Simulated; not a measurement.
# Sc2Si2La2, r2SCAN: a self-consistent calculation at fixed positions

Program: an electronic-structure code (development build), plane waves with its own PAW datasets. The cell is a known structure type with other elements put in, at an estimated volume. It was generated, and needn't be a real material.

## Input

Lengths are in Å, energies in eV and positions fractional. Keys for the starting density, mixing and convergence are left out.

```yaml
crystal:
  lattice:
    - [0.0, 4.348484, 0.0]
    - [4.348484, 0.0, 0.0]
    - [2.174242, 2.174242, -7.950929]
  atoms:
    - { symbol: Sc, position: [0.5, 0.0, 0.0] }
    - { symbol: Sc, position: [0.0, 0.5, 0.0] }
    - { symbol: Si, position: [0.12, 0.12, 0.76] }
    - { symbol: Si, position: [0.88, 0.88, 0.24] }
    - { symbol: La, position: [0.3249, 0.3249, 0.3502] }
    - { symbol: La, position: [0.6751, 0.6751, 0.6498] }
kpoints:
  mp_grid: { grid: [4, 4, 3], shift: [0.5, 0.5, 0.5] }
magnetization:
  spin_polarized: false
scf:
  occupations: { method: methfessel_paxton, width: 0.0285 }
  lower_state_search: "off"
hamiltonian:
  pseudopotentials: { kind: paw }
  xc: r2scan
basis:
  ecutwfc: 500
```

## Result

- Free energy: -18092.7387 eV per cell, -3015.4565 eV per atom (its zero depends on the PAW datasets)
- Energy extrapolated to zero smearing: -18092.7389 eV per cell
- Valence electrons: 52
- k-points at the start of the run: 16
- Spin: not polarised

Electrons near each atom are the smooth valence density's integral over a sphere (radii in Å: Sc 1.40, Si 1.40, La 1.40). The spheres may overlap, only waves up to 11 Å⁻¹ are summed, and the values aren't ionic charges.

| Atom | Electrons |
|---|---|
| Sc 1 | 9.51 |
| Sc 2 | 9.51 |
| Si 3 | 3.35 |
| Si 4 | 3.35 |
| La 5 | 8.21 |
| La 6 | 8.21 |

Long-wave Fourier components of the smooth valence density, as its integral over the cell times exp(-iG·r), in electrons:

| h k l | d, Å | Re | Im |
|---|---|---|---|
| 0 0 1 | 7.951 | 9.47 | 0.00 |
| 0 1 0 | 4.194 | -2.50 | 0.00 |
| 0 1 1 | 4.194 | -2.51 | 0.00 |
| 1 0 0 | 4.194 | -2.50 | 0.00 |
| 1 0 1 | 4.194 | -2.51 | 0.00 |
| 0 0 2 | 3.975 | 7.61 | 0.00 |
| 0 1 2 | 3.362 | 7.34 | 0.00 |
| 0 1 -1 | 3.362 | 7.34 | 0.00 |
| 1 0 2 | 3.362 | 7.34 | 0.00 |
| 1 0 -1 | 3.362 | 7.34 | 0.00 |
| 1 1 1 | 3.075 | -2.02 | 0.00 |
| 1 -1 0 | 3.075 | -2.01 | 0.00 |
| 1 1 0 | 2.868 | -16.2 | 0.00 |
| 1 1 2 | 2.868 | -16.2 | 0.00 |

This state isn't known to be the ground state.
